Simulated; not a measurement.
# Se4In2Hg, r2SCAN: a self-consistent calculation at fixed positions

Program: an electronic-structure code (development build), plane waves with its own PAW datasets. The cell is a known structure type with other elements put in, then strained and with its atoms displaced. It was generated, and needn't be a real material.

## Input

Lengths are in Å, energies in eV and positions fractional. Keys for the starting density, mixing and convergence are left out.

```yaml
crystal:
  lattice:
    - [-0.027751, 5.876668, -0.036946]
    - [5.941459, -0.027751, 0.049678]
    - [2.910694, 2.958788, -5.525827]
  atoms:
    - { symbol: Se, position: [0.4344, 0.422813, 0.69814] }
    - { symbol: Se, position: [0.616937, 0.134133, 0.255496] }
    - { symbol: Se, position: [0.874155, 0.851018, 0.73257] }
    - { symbol: Se, position: [0.135329, 0.614007, 0.262888] }
    - { symbol: In, position: [0.741173, 0.249024, 0.487902] }
    - { symbol: In, position: [0.483709, 0.504533, 0.01224] }
    - { symbol: Hg, position: [0.005947, 0.017789, 0.981289] }
kpoints:
  mp_grid: { grid: [4, 4, 3], shift: [0.0, 0.5, 0.0] }
magnetization:
  spin_polarized: false
scf:
  occupations: { method: fermi_dirac, width: 0.0115 }
  lower_state_search: "off"
hamiltonian:
  pseudopotentials: { kind: paw }
  xc: r2scan
basis:
  ecutwfc: 500
```

## Result

- Free energy: -46966.7837 eV per cell, -6709.5405 eV per atom (its zero depends on the PAW datasets)
- Energy extrapolated to zero smearing: -46966.7837 eV per cell
- Valence electrons: 110
- k-points at the start of the run: 24
- Spin: not polarised

Electrons near each atom are the smooth valence density's integral over a sphere (radii in Å: Se 1.40, In 1.40, Hg 1.40). The spheres may overlap, only waves up to 11 Å⁻¹ are summed, and the values aren't ionic charges.

| Atom | Electrons |
|---|---|
| Se 1 | 15.20 |
| Se 2 | 15.25 |
| Se 3 | 15.11 |
| Se 4 | 15.19 |
| In 5 | 11.77 |
| In 6 | 11.72 |
| Hg 7 | 18.57 |

Long-wave Fourier components of the smooth valence density, as the integral over the cell of the density times exp(-iG·r), in electrons:

| h k l | d, Å | Re | Im |
|---|---|---|---|
| 0 0 1 | 5.531 | 9.26 | -0.35 |
| 0 1 0 | 5.270 | 1.02 | -8.51 |
| 1 0 1 | 5.216 | 4.65 | -9.15 |
| 0 1 1 | 5.198 | 2.89 | 9.75 |
| 1 0 0 | 5.163 | 1.74 | 11.8 |
| 1 -1 0 | 4.197 | 15.2 | -0.56 |
| 1 1 1 | 4.159 | 16.5 | -2.32 |
| 1 -1 1 | 3.377 | 29.0 | 50.3 |
| 1 1 0 | 3.329 | 35.2 | 42.9 |
| 1 1 2 | 3.319 | 30.9 | -43.3 |
| 1 -1 -1 | 3.311 | 23.2 | -44.1 |
| 0 1 -1 | 3.157 | 13.3 | 6.60 |
| 1 0 2 | 3.141 | 4.62 | 12.2 |
| 0 1 2 | 3.110 | 6.88 | -4.32 |

This state isn't known to be the ground state.
